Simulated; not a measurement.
# N8Be4Si4, r2SCAN: a self-consistent calculation at fixed positions

Program: an electronic-structure code (development build), plane waves with its own PAW datasets. The cell is strained, with displaced atoms. It was generated, and needn't be a real material.

## Input

Lengths are in Å, energies in eV and positions fractional. Keys for the starting density, mixing and convergence are left out.

```yaml
crystal:
  lattice:
    - [4.906679, 0.011926, -0.00828]
    - [0.013772, 5.661587, -0.013341]
    - [-0.007776, -0.01085, 4.636847]
  atoms:
    - { symbol: "N", position: [0.087999, 0.133869, 0.375252] }
    - { symbol: "N", position: [0.903273, 0.878168, 0.902857] }
    - { symbol: "N", position: [0.411333, 0.623016, 0.850209] }
    - { symbol: "N", position: [0.577134, 0.388534, 0.415778] }
    - { symbol: Be, position: [0.038984, 0.622897, 0.014238] }
    - { symbol: Be, position: [0.926259, 0.374283, 0.504152] }
    - { symbol: Be, position: [0.411653, 0.130473, 0.476561] }
    - { symbol: Be, position: [0.570199, 0.861194, 0.013575] }
    - { symbol: "N", position: [0.075993, 0.639063, 0.396174] }
    - { symbol: "N", position: [0.914963, 0.375897, 0.85216] }
    - { symbol: "N", position: [0.427862, 0.119437, 0.868001] }
    - { symbol: "N", position: [0.55433, 0.886805, 0.385889] }
    - { symbol: Si, position: [0.089177, 0.141746, 0.992068] }
    - { symbol: Si, position: [0.929174, 0.898027, 0.508795] }
    - { symbol: Si, position: [0.432014, 0.604884, 0.495098] }
    - { symbol: Si, position: [0.58593, 0.36643, 0.98549] }
kpoints:
  mp_grid: { grid: [4, 3, 4], shift: [0.0, 0.0, 0.0] }
magnetization:
  spin_polarized: false
scf:
  occupations: { method: tetrahedron }
  lower_state_search: "off"
hamiltonian:
  pseudopotentials: { kind: paw }
  xc: r2scan
basis:
  ecutwfc: 500
```

## Result

- Free energy: -6026.1292 eV per cell, -376.6331 eV per atom (its zero depends on the PAW datasets)
- Valence electrons: 64
- k-points at the start of the run: 26
- Spin: not polarised

Electrons near each atom are the smooth valence density's integral over a sphere (radii in Å: N 1.02, Be 1.31, Si 1.40). The spheres may overlap, only waves up to 11 Å⁻¹ are summed, and the values aren't ionic charges.

| Atom | Electrons |
|---|---|
| N 1 | 5.45 |
| N 2 | 5.29 |
| N 3 | 5.34 |
| N 4 | 5.49 |
| Be 5 | 3.37 |
| Be 6 | 3.96 |
| Be 7 | 4.09 |
| Be 8 | 3.61 |
| N 9 | 5.33 |
| N 10 | 5.45 |
| N 11 | 5.35 |
| N 12 | 5.29 |
| Si 13 | 5.59 |
| Si 14 | 5.40 |
| Si 15 | 6.77 |
| Si 16 | 5.33 |

Long-wave Fourier components of the smooth valence density, as the integral over the cell of the density times exp(-iG·r), in electrons:

| h k l | d, Å | Re | Im |
|---|---|---|---|
| 0 1 0 | 5.662 | 0.00 | -0.49 |
| 1 0 0 | 4.907 | -0.70 | -0.23 |
| 0 0 1 | 4.637 | -2.00 | 2.01 |
| 1 1 0 | 3.717 | 1.48 | -0.51 |
| 1 -1 0 | 3.699 | 1.31 | -0.21 |
| 0 1 -1 | 3.595 | 0.66 | 0.28 |
| 0 1 1 | 3.579 | 2.20 | -2.99 |
| 1 0 -1 | 3.376 | 1.81 | 1.99 |
| 1 0 1 | 3.364 | 0.17 | 0.19 |
| 1 1 -1 | 2.908 | -0.71 | -0.17 |
| 1 -1 1 | 2.892 | 0.07 | -0.60 |
| 1 1 1 | 2.892 | -1.15 | 1.12 |
| 1 -1 -1 | 2.891 | 1.00 | 0.93 |
| 0 2 0 | 2.831 | 0.71 | -0.02 |

This state isn't known to be the ground state.
